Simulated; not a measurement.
# SnFe, r2SCAN: a self-consistent calculation at fixed positions

Program: an electronic-structure code (development build), plane waves with its own PAW datasets. The cell is a known structure type with other elements put in, then strained and with its atoms displaced. It was generated, and needn't be a real material.

## Input

Lengths are in Å, energies in eV and positions fractional. Keys for the starting density, mixing and convergence are left out.

```yaml
crystal:
  lattice:
    - [3.32605, 0.003338, -0.000734]
    - [0.003338, 3.331446, 0.004575]
    - [-0.000734, 0.004575, 3.333365]
  atoms:
    - { symbol: Sn, position: [0.510699, 0.551963, 0.492234] }
    - { symbol: Fe, position: [0.963493, 0.028346, 0.03703] }
kpoints:
  mp_grid: { grid: [5, 5, 5], shift: [0.0, 0.5, 0.5] }
magnetization:
  spin_polarized: false
scf:
  occupations: { method: fermi_dirac }
  lower_state_search: "off"
hamiltonian:
  pseudopotentials: { kind: paw }
  xc: r2scan
basis:
  ecutwfc: 500
```

## Result

- Free energy: -10522.6658 eV per cell, -5261.3329 eV per atom (its zero depends on the PAW datasets)
- Energy extrapolated to zero smearing: -10522.6434 eV per cell
- Valence electrons: 30
- k-points at the start of the run: 63
- Spin: not polarised

Electrons near each atom are the smooth valence density's integral over a sphere (radii in Å: Sn 1.40, Fe 1.40). The spheres may overlap, only waves up to 11 Å⁻¹ are summed, and the values aren't ionic charges.

| Atom | Electrons |
|---|---|
| Sn 1 | 12.23 |
| Fe 2 | 15.41 |

Long-wave Fourier components of the smooth valence density, as the integral over the cell of the density times exp(-iG·r), in electrons:

| h k l | d, Å | Re | Im |
|---|---|---|---|
| 0 0 1 | 3.333 | 2.96 | -3.26 |
| 0 1 0 | 3.331 | 3.56 | 0.70 |
| 1 0 0 | 3.326 | 2.97 | 3.38 |
| 0 1 1 | 2.360 | 15.1 | -5.64 |
| 1 1 0 | 2.356 | 15.6 | -1.93 |
| 1 0 -1 | 2.355 | 15.0 | 3.61 |
| 1 0 1 | 2.354 | 16.1 | -0.15 |
| 0 1 -1 | 2.353 | 15.6 | -1.78 |
| 1 -1 0 | 2.351 | 15.0 | 5.47 |
| 1 1 1 | 1.925 | 3.31 | 0.21 |
| 1 -1 -1 | 1.923 | 1.65 | 3.81 |
| 1 1 -1 | 1.923 | 3.30 | 4.39 |
| 1 -1 1 | 1.919 | 3.26 | -0.09 |
| 0 0 2 | 1.667 | 10.1 | -2.71 |

This state isn't known to be the ground state. Spin polarisation was switched off, and a magnetic state may lie much lower.
